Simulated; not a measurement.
# Bi2Pd4O8Li2, PBE: a self-consistent calculation at fixed positions

Program: an electronic-structure code (development build), plane waves with its own PAW datasets. The cell matches entry 1000075 of the Crystallography Open Database, at 1.037 times its volume per atom.

## Input

Lengths are in Å, energies in eV and positions fractional. Keys for the starting density, mixing and convergence are left out.

```yaml
crystal:
  lattice:
    - [6.995523, 0.0, 0.0]
    - [0.0, 6.995523, 0.0]
    - [0.0, 0.0, 4.409035]
  atoms:
    - { symbol: Bi, position: [0.25, 0.25, 0.4956] }
    - { symbol: Bi, position: [0.75, 0.75, 0.5044] }
    - { symbol: Pd, position: [0.0, 0.0, 0.0] }
    - { symbol: Pd, position: [0.5, 0.0, 0.0] }
    - { symbol: Pd, position: [0.5, 0.5, 0.0] }
    - { symbol: Pd, position: [0.0, 0.5, 0.0] }
    - { symbol: O, position: [0.25, 0.9778, 0.235] }
    - { symbol: O, position: [0.5222, 0.25, 0.235] }
    - { symbol: O, position: [0.25, 0.5222, 0.235] }
    - { symbol: O, position: [0.9778, 0.25, 0.235] }
    - { symbol: O, position: [0.75, 0.0222, 0.765] }
    - { symbol: O, position: [0.0222, 0.75, 0.765] }
    - { symbol: O, position: [0.75, 0.4778, 0.765] }
    - { symbol: O, position: [0.4778, 0.75, 0.765] }
    - { symbol: Li, position: [0.75, 0.25, 0.5] }
    - { symbol: Li, position: [0.25, 0.75, 0.5] }
kpoints:
  mp_grid: { grid: [3, 3, 4], shift: [0.0, 0.0, 0.0] }
magnetization:
  spin_polarized: false
scf:
  occupations: { method: fermi_dirac }
  lower_state_search: "off"
hamiltonian:
  pseudopotentials: { kind: paw }
  xc: pbe
basis:
  ecutwfc: 420
```

## Result

- Free energy: -57630.1144 eV per cell, -3601.8821 eV per atom (its zero depends on the PAW datasets)
- Energy extrapolated to zero smearing: -57630.1102 eV per cell
- Valence electrons: 156
- k-points at the start of the run: 9
- Spin: not polarised

Electrons near each atom are the smooth valence density's integral over a sphere (radii in Å: Bi 1.40, Pd 1.40, O 0.95, Li 1.40). The spheres may overlap, only waves up to 11 Å⁻¹ are summed, and the values aren't ionic charges.

| Atom | Electrons |
|---|---|
| Bi 1 | 12.82 |
| Bi 2 | 12.82 |
| Pd 3 | 17.53 |
| Pd 4 | 17.53 |
| Pd 5 | 17.53 |
| Pd 6 | 17.53 |
| O 7 | 5.66 |
| O 8 | 5.66 |
| O 9 | 5.66 |
| O 10 | 5.66 |
| O 11 | 5.66 |
| O 12 | 5.66 |
| O 13 | 5.66 |
| O 14 | 5.66 |
| Li 15 | 3.56 |
| Li 16 | 3.56 |

Long-wave Fourier components of the smooth valence density, as its integral over the cell times exp(-iG·r), in electrons:

| h k l | d, Å | Re | Im |
|---|---|---|---|
| 1 1 0 | 4.947 | -11.8 | 0.00 |
| 1 -1 0 | 4.947 | 11.8 | 0.00 |
| 0 0 1 | 4.409 | 35.8 | 0.00 |
| 0 1 1 | 3.730 | -17.3 | 0.00 |
| 0 1 -1 | 3.730 | 17.3 | 0.00 |
| 1 0 1 | 3.730 | -17.3 | 0.00 |
| 1 0 -1 | 3.730 | 17.3 | 0.00 |
| 0 2 0 | 3.498 | 28.3 | 0.00 |
| 2 0 0 | 3.498 | 28.3 | 0.00 |
| 1 1 1 | 3.291 | 13.6 | 0.00 |
| 1 1 -1 | 3.291 | 13.6 | 0.00 |
| 1 -1 1 | 3.291 | -13.6 | 0.00 |
| 1 -1 -1 | 3.291 | -13.6 | 0.00 |
| 0 2 1 | 2.740 | 60.7 | 0.00 |

This state isn't known to be the ground state.
